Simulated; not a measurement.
# Na2Ge2Al2, r2SCAN: a self-consistent calculation at fixed positions

Program: an electronic-structure code (development build), plane waves with its own PAW datasets. The cell is a crystal's, with a point defect. It was generated, and needn't be a real material.

## Input

Lengths are in Å, energies in eV and positions fractional. Keys for the starting density, mixing and convergence are left out.

```yaml
crystal:
  lattice:
    - [4.13259, -0.022759, -0.026603]
    - [-0.022759, 4.203391, -0.028153]
    - [-0.047449, -0.050215, 7.423604]
  atoms:
    - { symbol: Na, position: [0.249368, 0.259003, 0.615997] }
    - { symbol: Na, position: [0.750995, 0.766171, 0.383249] }
    - { symbol: Ge, position: [0.24978, 0.25103, 0.21593] }
    - { symbol: Al, position: [0.750173, 0.764021, 0.781138] }
    - { symbol: Al, position: [0.742444, 0.253686, 0.013773] }
    - { symbol: Ge, position: [0.248826, 0.732052, 0.003922] }
kpoints:
  mp_grid: { grid: [4, 4, 3], shift: [0.5, 0.0, 0.5] }
magnetization:
  spin_polarized: false
scf:
  occupations: { method: fermi_dirac }
  lower_state_search: "off"
hamiltonian:
  pseudopotentials: { kind: paw }
  xc: r2scan
basis:
  ecutwfc: 500
```

## Result

- Free energy: -12663.9888 eV per cell, -2110.6648 eV per atom (its zero depends on the PAW datasets)
- Energy extrapolated to zero smearing: -12663.9836 eV per cell
- Valence electrons: 52
- k-points at the start of the run: 24
- Spin: not polarised

Electrons near each atom are the smooth valence density's integral over a sphere (radii in Å: Na 1.40, Ge 1.40, Al 1.40). The spheres may overlap, only waves up to 11 Å⁻¹ are summed, and the values aren't ionic charges.

| Atom | Electrons |
|---|---|
| Na 1 | 8.27 |
| Na 2 | 8.29 |
| Ge 3 | 13.08 |
| Al 4 | 2.08 |
| Al 5 | 2.10 |
| Ge 6 | 12.99 |

Long-wave Fourier components of the smooth valence density, as the integral over the cell of the density times exp(-iG·r), in electrons:

| h k l | d, Å | Re | Im |
|---|---|---|---|
| 0 0 1 | 7.423 | 6.04 | -11.0 |
| 0 1 0 | 4.203 | -0.93 | -0.16 |
| 1 0 0 | 4.132 | 0.11 | -20.0 |
| 0 0 2 | 3.711 | 2.42 | -4.78 |
| 0 1 -1 | 3.679 | 0.48 | 8.21 |
| 0 1 1 | 3.636 | -3.31 | 7.04 |
| 1 0 -1 | 3.630 | 2.17 | -11.8 |
| 1 0 1 | 3.591 | -2.14 | -11.8 |
| 1 -1 0 | 2.963 | 13.3 | 2.14 |
| 1 1 0 | 2.930 | -13.2 | 2.32 |
| 0 1 -2 | 2.801 | 15.3 | 16.0 |
| 1 0 -2 | 2.779 | 17.2 | -0.88 |
| 0 1 2 | 2.763 | -17.2 | 18.1 |
| 1 -1 1 | 2.752 | -16.8 | -8.23 |

This state isn't known to be the ground state.
